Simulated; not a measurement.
# IrCs2F6, PBE: a self-consistent calculation at fixed positions

Program: an electronic-structure code (development build), plane waves with its own PAW datasets. The cell is a known structure type with other elements put in, at an estimated volume. It was generated, and needn't be a real material.

## Input

Lengths are in Å, energies in eV and positions fractional. Keys for the starting density, mixing and convergence are left out.

```yaml
crystal:
  lattice:
    - [3.046473, 5.276645, 0.0]
    - [-3.046473, 5.276645, 0.0]
    - [0.0, 0.0, 4.891151]
  atoms:
    - { symbol: Ir, position: [0.0, 0.0, 0.5] }
    - { symbol: Cs, position: [0.6667, 0.6666, 0.20338] }
    - { symbol: Cs, position: [0.3333, 0.3334, 0.79662] }
    - { symbol: F, position: [0.15652, 0.15648, 0.2798] }
    - { symbol: F, position: [0.687, 0.15652, 0.2798] }
    - { symbol: F, position: [0.15648, 0.687, 0.2798] }
    - { symbol: F, position: [0.313, 0.84352, 0.7202] }
    - { symbol: F, position: [0.84352, 0.84348, 0.7202] }
    - { symbol: F, position: [0.84348, 0.313, 0.7202] }
kpoints:
  mp_grid: { grid: [4, 4, 4], shift: [0.0, 0.0, 0.0] }
magnetization:
  spin_polarized: false
scf:
  occupations: { method: cold, width: 0.073 }
  lower_state_search: "off"
hamiltonian:
  pseudopotentials: { kind: paw }
  xc: pbe
basis:
  ecutwfc: 420
```

## Result

- Free energy: -28129.8672 eV per cell, -3125.5408 eV per atom (its zero depends on the PAW datasets)
- Energy extrapolated to zero smearing: -28129.8685 eV per cell
- Valence electrons: 77
- k-points at the start of the run: 24
- Spin: not polarised

Electrons near each atom are the smooth valence density's integral over a sphere (radii in Å: Ir 1.40, Cs 1.40, F 0.96). The spheres may overlap, only waves up to 11 Å⁻¹ are summed, and the values aren't ionic charges.

| Atom | Electrons |
|---|---|
| Ir 1 | 16.33 |
| Cs 2 | 6.71 |
| Cs 3 | 6.71 |
| F 4 | 6.70 |
| F 5 | 6.70 |
| F 6 | 6.70 |
| F 7 | 6.70 |
| F 8 | 6.70 |
| F 9 | 6.70 |

Long-wave Fourier components of the smooth valence density, as its integral over the cell times exp(-iG·r), in electrons:

| h k l | d, Å | Re | Im |
|---|---|---|---|
| 0 1 0 | 5.277 | 17.1 | 0.00 |
| 1 0 0 | 5.277 | 17.1 | 0.00 |
| 1 1 0 | 5.277 | 17.1 | 0.00 |
| 0 0 1 | 4.891 | -17.2 | 0.00 |
| 0 1 1 | 3.587 | -15.8 | 0.00 |
| 0 1 -1 | 3.587 | -12.1 | 0.00 |
| 1 0 1 | 3.587 | -15.8 | 0.00 |
| 1 0 -1 | 3.587 | -12.1 | 0.00 |
| 1 1 1 | 3.587 | -12.1 | 0.00 |
| 1 1 -1 | 3.587 | -15.8 | 0.00 |
| 1 2 0 | 3.046 | 5.39 | -0.01 |
| 1 -1 0 | 3.046 | 5.39 | -0.01 |
| 2 1 0 | 3.046 | 5.39 | 0.01 |
| 0 2 0 | 2.638 | -8.59 | 0.00 |

This state isn't known to be the ground state.
